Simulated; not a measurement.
# Cl8SbLi6, r2SCAN: a self-consistent calculation at fixed positions

Program: an electronic-structure code (development build), plane waves with its own PAW datasets. The cell is a crystal's, with a point defect. It was generated, and needn't be a real material.

## Input

Lengths are in Å, energies in eV and positions fractional. Keys for the starting density, mixing and convergence are left out.

```yaml
crystal:
  lattice:
    - [0.03534, 5.391508, 5.406035]
    - [5.354852, 0.020152, 5.421223]
    - [5.356329, 5.408173, 0.018674]
  atoms:
    - { symbol: Cl, position: [0.251843, 0.247782, 0.260818] }
    - { symbol: Cl, position: [0.721576, 0.774212, 0.752963] }
    - { symbol: Sb, position: [0.997096, 0.994717, 0.005889] }
    - { symbol: Li, position: [0.496704, 0.007313, 0.002629] }
    - { symbol: Li, position: [0.514933, 0.997699, 0.496973] }
    - { symbol: Li, position: [0.992288, 0.499172, 0.505813] }
    - { symbol: Li, position: [0.991725, 0.498774, 0.010803] }
    - { symbol: Li, position: [0.492385, 0.490896, 0.009309] }
    - { symbol: Cl, position: [0.014538, 0.004667, 0.484928] }
    - { symbol: Cl, position: [0.737773, 0.262699, 0.237861] }
    - { symbol: Li, position: [0.251199, 0.759913, 0.241678] }
    - { symbol: Cl, position: [0.232207, 0.758534, 0.759466] }
    - { symbol: Cl, position: [0.757731, 0.24639, 0.752194] }
    - { symbol: Cl, position: [0.240846, 0.2624, 0.752117] }
    - { symbol: Cl, position: [0.738834, 0.743654, 0.271249] }
kpoints:
  mp_grid: { grid: [3, 3, 3], shift: [0.0, 0.5, 0.0] }
magnetization:
  spin_polarized: false
scf:
  occupations: { method: fermi_dirac }
  lower_state_search: "off"
hamiltonian:
  pseudopotentials: { kind: paw }
  xc: r2scan
basis:
  ecutwfc: 500
```

## Result

- Free energy: -16416.7882 eV per cell, -1094.4525 eV per atom (its zero depends on the PAW datasets)
- Energy extrapolated to zero smearing: -16416.7264 eV per cell
- Valence electrons: 89
- k-points at the start of the run: 14
- Spin: not polarised

Electrons near each atom are the smooth valence density's integral over a sphere (radii in Å: Cl 1.28, Sb 1.40, Li 1.40). The spheres may overlap, only waves up to 11 Å⁻¹ are summed, and the values aren't ionic charges.

| Atom | Electrons |
|---|---|
| Cl 1 | 6.25 |
| Cl 2 | 6.23 |
| Sb 3 | 12.88 |
| Li 4 | 2.42 |
| Li 5 | 2.49 |
| Li 6 | 2.42 |
| Li 7 | 2.41 |
| Li 8 | 2.52 |
| Cl 9 | 6.29 |
| Cl 10 | 6.24 |
| Li 11 | 2.52 |
| Cl 12 | 6.23 |
| Cl 13 | 6.23 |
| Cl 14 | 6.21 |
| Cl 15 | 6.22 |

Long-wave Fourier components of the smooth valence density, as its integral over the cell times exp(-iG·r), in electrons:

| h k l | d, Å | Re | Im |
|---|---|---|---|
| 1 1 1 | 6.238 | 10.2 | 4.09 |
| 0 0 1 | 6.209 | 9.18 | 2.35 |
| 0 1 0 | 6.206 | 16.8 | -3.72 |
| 1 0 0 | 6.183 | 15.6 | 3.53 |
| 1 1 0 | 5.404 | 7.71 | -0.47 |
| 1 0 1 | 5.390 | 7.23 | 0.17 |
| 0 1 1 | 5.338 | 0.40 | 0.25 |
| 2 1 1 | 3.817 | 6.18 | 2.65 |
| 0 1 -1 | 3.815 | 6.31 | -0.25 |
| 1 2 1 | 3.810 | 1.17 | -0.04 |
| 1 1 2 | 3.806 | 11.9 | -1.43 |
| 1 0 -1 | 3.786 | 1.37 | -0.03 |
| 1 -1 0 | 3.780 | 11.5 | 0.03 |
| 2 2 1 | 3.263 | 7.54 | 3.51 |

This state isn't known to be the ground state.
